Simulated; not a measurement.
# Ir2, a composed functional +U: a self-consistent calculation at fixed positions

Program: an electronic-structure code (development build), plane waves with its own PAW datasets. The cell is a known structure type with other elements put in, at an estimated volume. It was generated, and needn't be a real material.

## Input

Lengths are in Å, energies in eV and positions fractional. Keys for the starting density, mixing and convergence are left out.

```yaml
crystal:
  lattice:
    - [2.785479, 0.0, 0.0]
    - [-1.392734, 2.412298, 0.0]
    - [0.0, 0.0, 4.410878]
  atoms:
    - { symbol: Ir, position: [0.33333, 0.66667, 0.25] }
    - { symbol: Ir, position: [0.66666, 0.33333, 0.75] }
kpoints:
  mp_grid: { grid: [7, 7, 4], shift: [0.0, 0.0, 0.0] }
magnetization:
  spin_polarized: false
scf:
  occupations: { method: fermi_dirac }
  lower_state_search: "off"
hamiltonian:
  pseudopotentials: { kind: paw }
  xc: { exchange: rpbe, correlation: pbe }
  hubbard:
    projectors: all-electron-ortho-atomic
    sites: [{ species: Ir, l: d, u_eff: 0.93 }]
basis:
  ecutwfc: 420
```

## Result

- Free energy: -23895.8932 eV per cell, -11947.9466 eV per atom (its zero depends on the PAW datasets)
- Energy extrapolated to zero smearing: -23895.8675 eV per cell
- Valence electrons: 34
- k-points at the start of the run: 24
- Spin: not polarised

Electrons near each atom are the smooth valence density's integral over a sphere (radii in Å: Ir 1.40). The spheres may overlap, only waves up to 11 Å⁻¹ are summed, and the values aren't ionic charges.

| Atom | Electrons |
|---|---|
| Ir 1 | 16.08 |
| Ir 2 | 16.08 |

Eigenvalues of the Hubbard occupation matrices (for one spin):

- Ir 1 5d: 0.77 0.78 0.78 0.80 0.80
- Ir 2 5d: 0.77 0.78 0.78 0.80 0.80

Long-wave Fourier components of the smooth valence density, as its integral over the cell times exp(-iG·r), in electrons:

| h k l | d, Å | Re | Im |
|---|---|---|---|
| 0 1 0 | 2.412 | -7.65 | 0.00 |
| 1 -1 0 | 2.412 | -7.65 | 0.00 |
| 1 0 0 | 2.412 | -7.65 | 0.00 |
| 0 0 2 | 2.205 | -13.4 | 0.00 |
| 0 1 1 | 2.116 | 10.8 | 0.00 |
| 0 1 -1 | 2.116 | -10.8 | 0.00 |
| 1 0 1 | 2.116 | -10.8 | 0.00 |
| 1 0 -1 | 2.116 | 10.8 | 0.00 |
| 1 -1 1 | 2.116 | 10.8 | 0.00 |
| 1 -1 -1 | 2.116 | -10.8 | 0.00 |
| 0 1 2 | 1.628 | 3.63 | 0.00 |
| 0 1 -2 | 1.628 | 3.63 | 0.00 |
| 1 0 2 | 1.628 | 3.63 | 0.00 |
| 1 0 -2 | 1.628 | 3.63 | 0.00 |

This state isn't known to be the ground state.
